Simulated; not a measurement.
# Mn2Cu, LDA: a self-consistent calculation at fixed positions

Program: an electronic-structure code (development build), plane waves with its own PAW datasets. The cell is a known structure type with other elements put in, at an estimated volume. It was generated, and needn't be a real material.

## Input

Lengths are in Å, energies in eV and positions fractional. Keys for the starting density, mixing and convergence are left out.

```yaml
crystal:
  lattice:
    - [2.61395022, 0.0, 0.0]
    - [-1.30697511, 2.26374729, 0.0]
    - [0.0, 0.0, 6.40271422]
  atoms:
    - { symbol: Mn, position: [0.0, 0.0, 0.0], spin: 3.2, spin_axis: [0.0, 0.0, 1.0] }
    - { symbol: Mn, position: [0.333333333, 0.666666667, 0.333333333], spin: 3.2, spin_axis: [0.86603, 0.0, -0.5] }
    - { symbol: Cu, position: [0.666666667, 0.333333333, 0.666666667] }
kpoints:
  mp_grid: { grid: [8, 8, 3], shift: [0.0, 0.0, 0.5] }
magnetization:
  noncollinear: true
  spin_orbit: false
scf:
  occupations: { method: fermi_dirac, width: 0.0459 }
hamiltonian:
  pseudopotentials: { kind: paw }
  xc: lda
basis:
  ecutwfc: 420
```

## Result

The moments were held by a constraint that the input above leaves out: spin_locking {"lock_directions": true}.

- Free energy: -14236.9816 eV per cell, -4745.6605 eV per atom (its zero depends on the PAW datasets)
- Energy extrapolated to zero smearing: -14236.9712 eV per cell
- Valence electrons: 49
- k-points at the start of the run: 25
- Spin: spinor wavefunctions
- Total spin moment of the cell: about (1.7, 0.0, 1.0) μB

Electrons near each atom are the smooth valence density's integral over a sphere (radii in Å: Mn 1.40, Cu 1.40). The spheres may overlap, only waves up to 11 Å⁻¹ are summed, and the values aren't ionic charges. The spin moments are the program's own, under a smooth weight round each atom that overlaps its neighbours', so an atom can show some of a neighbour's spin and they needn't add up to the total.

| Atom | Electrons | Spin moment (x, y, z), μB |
|---|---|---|
| Mn 1 | 14.66 | 0.01, 0.00, 1.80 |
| Mn 2 | 14.66 | 1.56, 0.00, -0.89 |
| Cu 3 | 18.77 | 0.04, 0.00, 0.02 |

Long-wave Fourier components of the smooth valence density, as its integral over the cell times exp(-iG·r), in electrons:

| h k l | d, Å | Re | Im |
|---|---|---|---|
| 0 0 1 | 6.403 | -2.04 | 3.53 |
| 0 0 2 | 3.201 | -2.09 | -3.63 |
| 0 1 0 | 2.264 | -2.02 | -3.50 |
| 1 0 0 | 2.264 | -2.02 | 3.50 |
| 1 -1 0 | 2.264 | -2.02 | -3.50 |
| 0 1 1 | 2.134 | 27.7 | 0.00 |
| 0 1 -1 | 2.134 | -2.00 | 3.47 |
| 1 0 1 | 2.134 | -2.00 | -3.47 |
| 1 0 -1 | 2.134 | 27.7 | 0.00 |
| 1 -1 1 | 2.134 | 27.7 | 0.00 |
| 1 -1 -1 | 2.134 | -2.00 | 3.47 |
| 0 0 3 | 2.134 | 27.8 | 0.00 |
| 0 1 2 | 1.848 | -1.87 | 3.23 |
| 0 1 -2 | 1.848 | 24.3 | 0.00 |
